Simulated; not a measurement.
# MnSbAu, a composed functional: a self-consistent calculation at fixed positions

Program: an electronic-structure code (development build), plane waves with its own PAW datasets. The cell is a crystal's, with a point defect. It was generated, and needn't be a real material.

## Input

Lengths are in Å, energies in eV and positions fractional. Keys for the starting density, mixing and convergence are left out.

```yaml
crystal:
  lattice:
    - [0.013386, 3.109501, 3.109505]
    - [3.107632, 0.003274, 3.119617]
    - [3.109443, 3.121424, 0.001463]
  atoms:
    - { symbol: Mn, position: [0.512447, 0.498264, 0.484046] }
    - { symbol: Sb, position: [0.242916, 0.264549, 0.240079] }
    - { symbol: Au, position: [0.013263, 0.965381, 0.99408] }
kpoints:
  mp_grid: { grid: [5, 5, 5], shift: [0.5, 0.0, 0.0] }
magnetization:
  spin_polarized: false
scf:
  occupations: { method: fermi_dirac }
  lower_state_search: "off"
hamiltonian:
  pseudopotentials: { kind: paw }
  xc: { exchange: { rpw86: 0.71, b88: 0.29 }, correlation: lda }
basis:
  ecutwfc: 420
```

## Result

- Free energy: -23837.4653 eV per cell, -7945.8218 eV per atom (its zero depends on the PAW datasets)
- Energy extrapolated to zero smearing: -23837.3973 eV per cell
- Valence electrons: 49
- k-points at the start of the run: 63
- Spin: not polarised

Electrons near each atom are the smooth valence density's integral over a sphere (radii in Å: Mn 1.40, Sb 1.40, Au 1.40). The spheres may overlap, only waves up to 11 Å⁻¹ are summed, and the values aren't ionic charges.

| Atom | Electrons |
|---|---|
| Mn 1 | 14.38 |
| Sb 2 | 13.43 |
| Au 3 | 18.01 |

Long-wave Fourier components of the smooth valence density, as its integral over the cell times exp(-iG·r), in electrons:

| h k l | d, Å | Re | Im |
|---|---|---|---|
| 1 1 1 | 3.598 | 1.55 | 12.1 |
| 0 0 1 | 3.596 | 2.58 | -10.8 |
| 0 1 0 | 3.593 | 0.67 | -7.32 |
| 1 0 0 | 3.577 | 2.32 | -10.3 |
| 1 1 0 | 3.114 | 13.5 | 1.33 |
| 1 0 1 | 3.114 | 13.7 | -1.32 |
| 0 1 1 | 3.102 | 13.1 | 4.51 |
| 0 1 -1 | 2.205 | 22.9 | -0.26 |
| 1 1 2 | 2.203 | 22.8 | 3.32 |
| 1 2 1 | 2.202 | 22.4 | 2.99 |
| 2 1 1 | 2.199 | 23.0 | 0.73 |
| 1 0 -1 | 2.193 | 22.8 | -2.57 |
| 1 -1 0 | 2.192 | 22.5 | -2.29 |
| 1 0 2 | 1.880 | -1.66 | 4.35 |

This state isn't known to be the ground state.
